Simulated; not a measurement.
# Se4Ni8Bi4Ca2Ga4, a composed functional: a self-consistent calculation at fixed positions

Program: an electronic-structure code (development build), plane waves with its own PAW datasets. The cell is a stack of two films. It was generated, and needn't be a real material.

## Input

Lengths are in Å, energies in eV and positions fractional. Keys for the starting density, mixing and convergence are left out.

```yaml
crystal:
  lattice:
    - [6.458796, -5.9e-05, -1.0e-06]
    - [1.858685, -7.498587, -0.002556]
    - [-1.0e-06, 0.003492, 10.243201]
  atoms:
    - { symbol: Se, position: [0.663312, 0.042756, 0.115429] }
    - { symbol: Se, position: [0.920601, 0.296029, 0.488486] }
    - { symbol: Se, position: [0.485805, 0.730567, 0.4881] }
    - { symbol: Se, position: [0.233001, 0.482234, 0.10851] }
    - { symbol: Ni, position: [0.095778, 0.39474, 0.288976] }
    - { symbol: Ni, position: [0.574633, 0.883607, 0.300048] }
    - { symbol: Bi, position: [0.205642, 0.0141, 0.177953] }
    - { symbol: Bi, position: [0.957299, 0.778514, 0.42334] }
    - { symbol: Ni, position: [0.938881, 0.764105, 0.128124] }
    - { symbol: Ni, position: [0.188392, 0.023442, 0.481454] }
    - { symbol: Bi, position: [0.453774, 0.267773, 0.451235] }
    - { symbol: Bi, position: [0.709266, 0.513738, 0.165535] }
    - { symbol: Ni, position: [0.809398, 0.15804, 0.307972] }
    - { symbol: Ni, position: [0.372499, 0.606956, 0.301572] }
    - { symbol: Ca, position: [0.53653, 0.380109, 0.839622] }
    - { symbol: Ca, position: [0.225776, 0.785635, 0.713356] }
    - { symbol: Ni, position: [0.913812, 0.95072, 0.938542] }
    - { symbol: Ni, position: [0.031223, 0.454854, 0.917006] }
    - { symbol: Ga, position: [0.067161, 0.163143, 0.810899] }
    - { symbol: Ga, position: [0.776313, 0.703452, 0.864369] }
    - { symbol: Ga, position: [0.666982, 0.01409, 0.735946] }
    - { symbol: Ga, position: [0.00028, 0.467915, 0.678899] }
kpoints:
  mp_grid: { grid: [3, 3, 2], shift: [0.0, 0.5, 0.0] }
magnetization:
  spin_polarized: false
scf:
  occupations: { method: fermi_dirac, width: 0.0456 }
  lower_state_search: "off"
hamiltonian:
  pseudopotentials: { kind: paw }
  xc: { exchange: { b88: 0.49, rpw86: 0.51 }, correlation: lda }
basis:
  ecutwfc: 420
```

## Result

- Free energy: -138519.7496 eV per cell, -6296.3523 eV per atom (its zero depends on the PAW datasets)
- Energy extrapolated to zero smearing: -138519.6978 eV per cell
- Valence electrons: 340
- k-points at the start of the run: 10
- Spin: not polarised

Electrons near each atom are the smooth valence density's integral over a sphere (radii in Å: Se 1.40, Ni 1.38, Bi 1.40, Ca 1.40, Ga 1.40). The spheres may overlap, only waves up to 11 Å⁻¹ are summed, and the values aren't ionic charges.

| Atom | Electrons |
|---|---|
| Se 1 | 15.15 |
| Se 2 | 15.19 |
| Se 3 | 15.14 |
| Se 4 | 15.23 |
| Ni 5 | 17.66 |
| Ni 6 | 17.66 |
| Bi 7 | 12.81 |
| Bi 8 | 12.83 |
| Ni 9 | 17.57 |
| Ni 10 | 17.51 |
| Bi 11 | 12.82 |
| Bi 12 | 12.90 |
| Ni 13 | 17.62 |
| Ni 14 | 17.69 |
| Ca 15 | 8.37 |
| Ca 16 | 8.47 |
| Ni 17 | 17.68 |
| Ni 18 | 17.70 |
| Ga 19 | 11.99 |
| Ga 20 | 12.11 |
| Ga 21 | 11.86 |
| Ga 22 | 12.03 |

Long-wave Fourier components of the smooth valence density, as its integral over the cell times exp(-iG·r), in electrons:

| h k l | d, Å | Re | Im |
|---|---|---|---|
| 0 0 1 | 10.243 | -5.90 | -62.0 |
| 0 1 0 | 7.499 | 6.49 | 7.29 |
| 1 0 0 | 6.269 | 50.5 | 11.8 |
| 0 1 -1 | 6.053 | -19.2 | 11.5 |
| 0 1 1 | 6.049 | -1.49 | 11.8 |
| 1 1 0 | 5.505 | -17.4 | 9.48 |
| 1 0 1 | 5.348 | 22.5 | 44.1 |
| 1 0 -1 | 5.347 | 34.4 | 4.35 |
| 0 0 2 | 5.122 | -20.3 | 36.2 |
| 1 1 -1 | 4.850 | -29.0 | 55.9 |
| 1 1 1 | 4.849 | -8.88 | 40.3 |
| 1 -1 0 | 4.325 | -4.43 | 49.5 |
| 0 1 -2 | 4.231 | -3.53 | -0.81 |
| 0 1 2 | 4.228 | 20.5 | 2.88 |

This state isn't known to be the ground state.
